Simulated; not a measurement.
# Ru2Se2, PBE +U: a self-consistent calculation at fixed positions

Program: an electronic-structure code (development build), plane waves with its own PAW datasets. The cell is a known structure type with other elements put in, at an estimated volume. It was generated, and needn't be a real material.

## Input

Lengths are in Å, energies in eV and positions fractional. Keys for the starting density, mixing and convergence are left out.

```yaml
crystal:
  lattice:
    - [3.93155124, 0.0, 0.0]
    - [0.0, 3.93155124, 0.0]
    - [0.0, 0.0, 5.38633812]
  atoms:
    - { symbol: Ru, position: [0.0, 0.0, 0.0] }
    - { symbol: Ru, position: [0.5, 0.5, 0.0] }
    - { symbol: Se, position: [0.0, 0.5, 0.2602] }
    - { symbol: Se, position: [0.5, 0.0, 0.7398] }
kpoints:
  mp_grid: { grid: [5, 5, 4], shift: [0.5, 0.5, 0.0] }
magnetization:
  spin_polarized: false
scf:
  occupations: { method: fermi_dirac, width: 0.0152 }
hamiltonian:
  pseudopotentials: { kind: paw }
  xc: pbe
  hubbard:
    projectors: all-electron-atomic
    sites: [{ species: Ru, l: d, u_eff: 1.93 }]
basis:
  ecutwfc: 420
```

## Result

- Free energy: -22693.5926 eV per cell, -5673.3982 eV per atom (its zero depends on the PAW datasets)
- Energy extrapolated to zero smearing: -22693.5916 eV per cell
- Valence electrons: 64
- k-points at the start of the run: 18
- Spin: not polarised

Electrons near each atom are the smooth valence density's integral over a sphere (radii in Å: Ru 1.40, Se 1.40). The spheres may overlap, only waves up to 11 Å⁻¹ are summed, and the values aren't ionic charges.

| Atom | Electrons |
|---|---|
| Ru 1 | 15.46 |
| Ru 2 | 15.46 |
| Se 3 | 15.33 |
| Se 4 | 15.33 |

Eigenvalues of the Hubbard occupation matrices (for one spin):

- Ru 1 4d: 0.80 0.80 0.80 0.83 0.90
- Ru 2 4d: 0.80 0.80 0.80 0.83 0.90

Long-wave Fourier components of the smooth valence density, as its integral over the cell times exp(-iG·r), in electrons:

| h k l | d, Å | Re | Im |
|---|---|---|---|
| 0 0 1 | 5.386 | 25.3 | 0.00 |
| 0 1 1 | 3.176 | 0.00 | 22.3 |
| 0 1 -1 | 3.176 | 0.00 | -22.3 |
| 1 0 1 | 3.176 | 0.00 | -22.3 |
| 1 0 -1 | 3.176 | 0.00 | 22.3 |
| 1 1 0 | 2.780 | -2.60 | 0.00 |
| 1 -1 0 | 2.780 | -2.60 | 0.00 |
| 0 0 2 | 2.693 | -2.59 | 0.00 |
| 1 1 1 | 2.470 | 17.0 | 0.00 |
| 1 1 -1 | 2.470 | 17.0 | 0.00 |
| 1 -1 1 | 2.470 | 17.0 | 0.00 |
| 1 -1 -1 | 2.470 | 17.0 | 0.00 |
| 0 1 2 | 2.222 | 0.00 | -2.11 |
| 0 1 -2 | 2.222 | 0.00 | 2.11 |

This state isn't known to be the ground state.
